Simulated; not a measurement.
# LuHg, r2SCAN: a self-consistent calculation at fixed positions

Program: an electronic-structure code (development build), plane waves with its own PAW datasets. The cell is a known structure type with other elements put in, then strained and with its atoms displaced. It was generated, and needn't be a real material.

## Input

Lengths are in Å, energies in eV and positions fractional. Keys for the starting density, mixing and convergence are left out.

```yaml
crystal:
  lattice:
    - [3.761875, 0.010512, 0.001179]
    - [0.010512, 3.712554, 0.001107]
    - [0.001179, 0.001107, 3.753669]
  atoms:
    - { symbol: Lu, position: [0.500688, 0.491927, 0.545602] }
    - { symbol: Hg, position: [0.023052, 0.998556, 0.974223] }
kpoints:
  mp_grid: { grid: [5, 5, 5], shift: [0.5, 0.5, 0.5] }
magnetization:
  spin_polarized: false
scf:
  occupations: { method: fermi_dirac }
  lower_state_search: "off"
hamiltonian:
  pseudopotentials: { kind: paw }
  xc: r2scan
basis:
  ecutwfc: 500
```

## Result

- Free energy: -28572.4474 eV per cell, -14286.2237 eV per atom (its zero depends on the PAW datasets)
- Energy extrapolated to zero smearing: -28572.4305 eV per cell
- Valence electrons: 45
- k-points at the start of the run: 63
- Spin: not polarised

Electrons near each atom are the smooth valence density's integral over a sphere (radii in Å: Lu 1.40, Hg 1.40). The spheres may overlap, only waves up to 11 Å⁻¹ are summed, and the values aren't ionic charges.

| Atom | Electrons |
|---|---|
| Lu 1 | 22.69 |
| Hg 2 | 18.68 |

Long-wave Fourier components of the smooth valence density, as its integral over the cell times exp(-iG·r), in electrons:

| h k l | d, Å | Re | Im |
|---|---|---|---|
| 1 0 0 | 3.762 | -4.60 | -2.05 |
| 0 0 1 | 3.754 | -3.85 | 7.81 |
| 0 1 0 | 3.712 | -4.42 | -0.84 |
| 1 0 1 | 2.658 | 26.3 | -4.35 |
| 1 0 -1 | 2.656 | 25.8 | 1.04 |
| 1 1 0 | 2.650 | 26.8 | -0.77 |
| 0 1 1 | 2.640 | 26.2 | -1.80 |
| 0 1 -1 | 2.639 | 25.8 | 3.53 |
| 1 -1 0 | 2.635 | 26.6 | -2.56 |
| 1 1 1 | 2.166 | -4.64 | 3.48 |
| 1 1 -1 | 2.164 | -4.66 | -7.00 |
| 1 -1 1 | 2.157 | -4.24 | 4.63 |
| 1 -1 -1 | 2.157 | -5.09 | -5.80 |
| 2 0 0 | 1.881 | 18.4 | -2.10 |

This state isn't known to be the ground state.
